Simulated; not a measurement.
# Hf2, a composed functional: a self-consistent calculation at fixed positions

Program: an electronic-structure code (development build), plane waves with its own PAW datasets. The system is an isolated atom, molecule or cluster in a periodic box.

## Input

Lengths are in Å, energies in eV and positions fractional. Keys for the starting density, mixing and convergence are left out.

```yaml
crystal:
  lattice:
    - [14.222063, 0.0, 0.0]
    - [0.0, 12.108148, 0.0]
    - [0.0, 0.0, 10.830218]
  atoms:
    - { symbol: Hf, position: [0.982061, 0.073833, 0.845834] }
    - { symbol: Hf, position: [0.239971, 0.938174, 0.928872] }
kpoints:
  mp_grid: { grid: [1, 1, 1], shift: [0.0, 0.0, 0.0] }
magnetization:
  spin_polarized: false
scf:
  occupations: { method: fermi_dirac }
  lower_state_search: "off"
hamiltonian:
  pseudopotentials: { kind: paw }
  xc: { exchange: { rpbe: 0.53, b88: 0.47 }, correlation: pbesol }
basis:
  ecutwfc: 420
```

## Result

- Free energy: -31505.6418 eV per cell, -15752.8209 eV per atom (its zero depends on the PAW datasets)
- Energy extrapolated to zero smearing: -31505.2692 eV per cell
- Valence electrons: 52
- k-points at the start of the run: 1
- Spin: not polarised

Electrons near each atom are the smooth valence density's integral over a sphere (radii in Å: Hf 1.40). The spheres may overlap, only waves up to 11 Å⁻¹ are summed, and the values aren't ionic charges.

| Atom | Electrons |
|---|---|
| Hf 1 | 23.63 |
| Hf 2 | 23.63 |

Long-wave Fourier components of the smooth valence density, as its integral over the cell times exp(-iG·r), in electrons:

| h k l | d, Å | Re | Im |
|---|---|---|---|
| 1 0 0 | 14.222 | 26.9 | -22.5 |
| 0 1 0 | 12.108 | 45.8 | -1.73 |
| 0 0 1 | 10.830 | 36.6 | 31.3 |
| 1 1 0 | 9.220 | 33.8 | -30.6 |
| 1 -1 0 | 9.220 | 12.8 | -9.96 |
| 1 0 1 | 8.616 | 23.5 | 0.24 |
| 1 0 -1 | 8.616 | 6.85 | -41.0 |
| 0 1 1 | 8.072 | 37.4 | 29.6 |
| 0 1 -1 | 8.072 | 27.5 | -25.4 |
| 2 0 0 | 7.111 | -0.38 | 2.15 |
| 1 1 1 | 7.020 | 37.8 | -1.04 |
| 1 1 -1 | 7.020 | 5.98 | -46.6 |
| 1 -1 1 | 7.020 | 3.63 | 0.17 |
| 1 -1 -1 | 7.020 | 5.37 | -26.1 |

This state isn't known to be the ground state.
